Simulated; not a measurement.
# Cl2O2Sm2, a composed functional: a self-consistent calculation at fixed positions

Program: an electronic-structure code (development build), plane waves with its own PAW datasets. The cell is a known structure type with other elements put in, then strained and with its atoms displaced. It was generated, and needn't be a real material.

## Input

Lengths are in Å, energies in eV and positions fractional. Keys for the starting density, mixing and convergence are left out.

```yaml
crystal:
  lattice:
    - [3.878471, 0.004545, -0.010605]
    - [0.004545, 3.877259, -0.027481]
    - [-0.021247, -0.055059, 7.830557]
  atoms:
    - { symbol: Cl, position: [0.475699, 0.012611, 0.657867] }
    - { symbol: Cl, position: [0.003255, 0.486871, 0.338427] }
    - { symbol: O, position: [0.986397, 0.99963, 0.004474] }
    - { symbol: O, position: [0.483597, 0.495495, 0.987302] }
    - { symbol: Sm, position: [0.482435, 0.992941, 0.14239], spin: 5.0 }
    - { symbol: Sm, position: [0.972852, 0.519638, 0.854455], spin: 5.0 }
kpoints:
  mp_grid: { grid: [3, 3, 1], shift: [0, 0, 0] }
magnetization:
  spin_polarized: true
scf:
  occupations: { method: methfessel_paxton, width: 0.0205 }
hamiltonian:
  pseudopotentials: { kind: paw }
  xc:
    exchange: hjs_pbesol
    correlation: pbesol
    exx: { coeff: 0.232, omega: 0.278 }
basis:
  ecutwfc: 420
```

## Result

The hybrid ran on the mesh above. Its free energy and density were then corrected to a 5×5×3 mesh, by adding the change that a PBEsol run showed between the two meshes.

- Free energy: -19612.7089 eV per cell, -3268.7848 eV per atom (its zero depends on the PAW datasets)
- Valence electrons: 58
- k-points at the start of the run: 5
- Spin: collinear
- Total spin moment of the cell: about 10.0 μB

Electrons near each atom are the smooth valence density's integral over a sphere (radii in Å: Cl 1.28, O 0.95, Sm 1.40). The spheres may overlap, only waves up to 11 Å⁻¹ are summed, and the values aren't ionic charges. The spin moments are the program's own, from other spheres that don't overlap.

| Atom | Electrons | Spin moment, μB |
|---|---|---|
| Cl 1 | 6.21 | -0.01 |
| Cl 2 | 6.21 | -0.01 |
| O 3 | 5.81 | -0.04 |
| O 4 | 5.81 | -0.04 |
| Sm 5 | 13.70 | 4.85 |
| Sm 6 | 13.75 | 4.84 |

Long-wave Fourier components of the smooth valence density, as its integral over the cell times exp(-iG·r), in electrons:

| h k l | d, Å | Re | Im |
|---|---|---|---|
| 0 0 1 | 7.830 | 22.3 | 0.41 |
| 0 0 2 | 3.915 | 1.45 | 0.34 |
| 1 0 0 | 3.878 | -0.03 | -0.28 |
| 0 1 0 | 3.877 | 0.07 | 0.87 |
| 0 1 -1 | 3.494 | 0.73 | 9.89 |
| 1 0 -1 | 3.483 | 1.52 | -6.78 |
| 1 0 1 | 3.468 | -1.74 | 8.07 |
| 0 1 1 | 3.455 | -0.51 | -7.32 |
| 0 1 -2 | 2.774 | 1.06 | 21.9 |
| 1 0 -2 | 2.763 | 2.06 | -19.9 |
| 1 0 2 | 2.748 | -2.80 | 19.8 |
| 1 1 0 | 2.745 | -13.1 | -1.05 |
| 1 -1 0 | 2.739 | -12.7 | -2.49 |
| 0 1 2 | 2.736 | -0.09 | -21.8 |

This state isn't known to be the ground state. An open f shell has many self-consistent states, and a run often ends in a higher one.
